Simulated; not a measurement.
# NO2Na, PBE: a self-consistent calculation at fixed positions

Program: an electronic-structure code (development build), plane waves with its own PAW datasets. The cell matches entry 1526568 of the Crystallography Open Database, at 1.045 times its volume per atom.

## Input

Lengths are in Å, energies in eV and positions fractional. Keys for the starting density, mixing and convergence are left out.

```yaml
crystal:
  lattice:
    - [-1.847857, 2.868186, 2.727136]
    - [3.695713, 0.0, 0.0]
    - [1.847857, 2.868186, -2.727136]
  atoms:
    - { symbol: "N", position: [0.0689, 0.0, 0.0689] }
    - { symbol: O, position: [0.1462, 0.1951, 0.756] }
    - { symbol: O, position: [0.756, 0.8049, 0.1462] }
    - { symbol: Na, position: [0.5368, 0.0, 0.5368] }
kpoints:
  mp_grid: { grid: [5, 6, 5], shift: [0.5, 0.0, 0.5] }
magnetization:
  spin_polarized: false
scf:
  occupations: { method: fermi_dirac }
  lower_state_search: "off"
hamiltonian:
  pseudopotentials: { kind: paw }
  xc: pbe
basis:
  ecutwfc: 420
```

## Result

- Free energy: -3003.8817 eV per cell, -750.9704 eV per atom (its zero depends on the PAW datasets)
- Energy extrapolated to zero smearing: -3003.8817 eV per cell
- Valence electrons: 26
- k-points at the start of the run: 48
- Spin: not polarised

Electrons near each atom are the smooth valence density's integral over a sphere (radii in Å: N 1.02, O 0.95, Na 1.40). The spheres may overlap, only waves up to 11 Å⁻¹ are summed, and the values aren't ionic charges.

| Atom | Electrons |
|---|---|
| N 1 | 5.95 |
| O 2 | 5.95 |
| O 3 | 5.95 |
| Na 4 | 8.23 |

Long-wave Fourier components of the smooth valence density, as its integral over the cell times exp(-iG·r), in electrons:

| h k l | d, Å | Re | Im |
|---|---|---|---|
| 0 0 1 | 3.953 | -0.59 | 1.06 |
| 1 0 0 | 3.953 | -0.59 | 1.06 |
| 0 1 1 | 3.107 | 4.92 | 2.85 |
| 1 -1 0 | 3.107 | 4.92 | 2.85 |
| 0 1 0 | 3.059 | 12.9 | 0.00 |
| 1 -1 -1 | 3.059 | 12.9 | 0.00 |
| 1 0 1 | 2.868 | 14.4 | -0.37 |
| 1 0 -1 | 2.727 | 2.82 | 0.00 |
| 0 1 2 | 2.092 | 7.74 | -2.83 |
| 1 1 1 | 2.092 | 7.74 | -2.83 |
| 1 -1 1 | 2.092 | 7.74 | -2.83 |
| 2 -1 0 | 2.092 | 7.74 | -2.83 |
| 0 1 -1 | 2.050 | -8.09 | 1.15 |
| 1 -1 -2 | 2.050 | -8.09 | 1.15 |

This state isn't known to be the ground state.
